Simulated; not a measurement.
# ScHo, PBE: a self-consistent calculation at fixed positions

Program: an electronic-structure code (development build), plane waves with its own PAW datasets. The cell is a known structure type with other elements put in, at an estimated volume. It was generated, and needn't be a real material.

## Input

Lengths are in Å, energies in eV and positions fractional. Keys for the starting density, mixing and convergence are left out.

```yaml
crystal:
  lattice:
    - [0.0, 2.809842, 2.809842]
    - [2.809842, 0.0, 2.809842]
    - [2.809842, 2.809842, 0.0]
  atoms:
    - { symbol: Sc, position: [0.5, 0.5, 0.5] }
    - { symbol: Ho, position: [0.0, 0.0, 0.0] }
kpoints:
  mp_grid: { grid: [6, 6, 6], shift: [0.0, 0.0, 0.0] }
magnetization:
  spin_polarized: false
scf:
  occupations: { method: fermi_dirac, width: 0.0293 }
  lower_state_search: "off"
hamiltonian:
  pseudopotentials: { kind: paw }
  xc: pbe
basis:
  ecutwfc: 420
```

## Result

- Free energy: -13450.8285 eV per cell, -6725.4142 eV per atom (its zero depends on the PAW datasets)
- Energy extrapolated to zero smearing: -13450.7796 eV per cell
- Valence electrons: 32
- k-points at the start of the run: 16
- Spin: not polarised

Electrons near each atom are the smooth valence density's integral over a sphere (radii in Å: Sc 1.40, Ho 1.40). The spheres may overlap, only waves up to 11 Å⁻¹ are summed, and the values aren't ionic charges.

| Atom | Electrons |
|---|---|
| Sc 1 | 9.85 |
| Ho 2 | 19.26 |

Long-wave Fourier components of the smooth valence density, as its integral over the cell times exp(-iG·r), in electrons:

| h k l | d, Å | Re | Im |
|---|---|---|---|
| 0 0 1 | 3.244 | 7.54 | 0.00 |
| 0 1 0 | 3.244 | 7.54 | 0.00 |
| 1 0 0 | 3.244 | 7.54 | 0.00 |
| 1 1 1 | 3.244 | 7.54 | 0.00 |
| 0 1 1 | 2.810 | 18.8 | 0.00 |
| 1 0 1 | 2.810 | 18.8 | 0.00 |
| 1 1 0 | 2.810 | 18.8 | 0.00 |
| 0 1 -1 | 1.987 | 13.5 | 0.00 |
| 1 0 -1 | 1.987 | 13.5 | 0.00 |
| 1 1 2 | 1.987 | 13.5 | 0.00 |
| 1 2 1 | 1.987 | 13.5 | 0.00 |
| 1 -1 0 | 1.987 | 13.5 | 0.00 |
| 2 1 1 | 1.987 | 13.5 | 0.00 |
| 0 1 2 | 1.694 | 4.33 | 0.00 |

This state isn't known to be the ground state.
